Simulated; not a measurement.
# O6Ba2MoCo, PBE: a self-consistent calculation at fixed positions

Program: an electronic-structure code (development build), plane waves with its own PAW datasets. The cell is strained, with displaced atoms. It was generated, and needn't be a real material.

## Input

Lengths are in Å, energies in eV and positions fractional. Keys for the starting density, mixing and convergence are left out.

```yaml
crystal:
  lattice:
    - [-0.103414, 4.063969, 4.104172]
    - [4.019099, -0.049667, 4.050425]
    - [4.059926, 4.051049, -0.090494]
  atoms:
    - { symbol: O, position: [0.737616, 0.259468, 0.25902] }
    - { symbol: O, position: [0.272213, 0.73833, 0.253272] }
    - { symbol: O, position: [0.249535, 0.743853, 0.749151] }
    - { symbol: O, position: [0.753461, 0.26005, 0.737112] }
    - { symbol: O, position: [0.266212, 0.264081, 0.728476] }
    - { symbol: O, position: [0.735068, 0.749177, 0.270159] }
    - { symbol: Ba, position: [0.238302, 0.252841, 0.259291] }
    - { symbol: Ba, position: [0.732482, 0.761189, 0.748841] }
    - { symbol: Mo, position: [0.495793, 0.517772, 0.484859] }
    - { symbol: Co, position: [0.98366, 0.00945, 0.991024] }
kpoints:
  mp_grid: { grid: [4, 4, 4], shift: [0.0, 0.0, 0.0] }
magnetization:
  spin_polarized: false
scf:
  occupations: { method: fermi_dirac }
  lower_state_search: "off"
hamiltonian:
  pseudopotentials: { kind: paw }
  xc: pbe
basis:
  ecutwfc: 420
```

## Result

- Free energy: -25392.1506 eV per cell, -2539.2151 eV per atom (its zero depends on the PAW datasets)
- Energy extrapolated to zero smearing: -25392.0745 eV per cell
- Valence electrons: 87
- k-points at the start of the run: 36
- Spin: not polarised

Electrons near each atom are the smooth valence density's integral over a sphere (radii in Å: O 0.95, Ba 1.40, Mo 1.40, Co 1.39). The spheres may overlap, only waves up to 11 Å⁻¹ are summed, and the values aren't ionic charges.

| Atom | Electrons |
|---|---|
| O 1 | 5.65 |
| O 2 | 5.70 |
| O 3 | 5.64 |
| O 4 | 5.64 |
| O 5 | 5.64 |
| O 6 | 5.67 |
| Ba 7 | 7.38 |
| Ba 8 | 7.38 |
| Mo 9 | 13.37 |
| Co 10 | 16.52 |

Long-wave Fourier components of the smooth valence density, as its integral over the cell times exp(-iG·r), in electrons:

| h k l | d, Å | Re | Im |
|---|---|---|---|
| 1 0 0 | 4.797 | 1.81 | 1.28 |
| 0 0 1 | 4.777 | 1.54 | -0.08 |
| 0 1 0 | 4.715 | 2.84 | 0.22 |
| 1 1 1 | 4.639 | 3.46 | 1.41 |
| 1 1 0 | 4.120 | 23.4 | -0.73 |
| 0 1 1 | 4.089 | 23.4 | 0.91 |
| 1 0 1 | 4.082 | 23.3 | 3.38 |
| 1 0 -1 | 2.955 | 17.6 | -0.65 |
| 0 1 -1 | 2.913 | 17.2 | -2.30 |
| 1 -1 0 | 2.912 | 17.0 | 4.52 |
| 2 1 1 | 2.886 | 16.9 | 5.36 |
| 1 1 2 | 2.867 | 16.7 | 2.65 |
| 1 2 1 | 2.853 | 16.8 | 0.06 |
| 1 1 -1 | 2.508 | 7.03 | 0.93 |

This state isn't known to be the ground state.
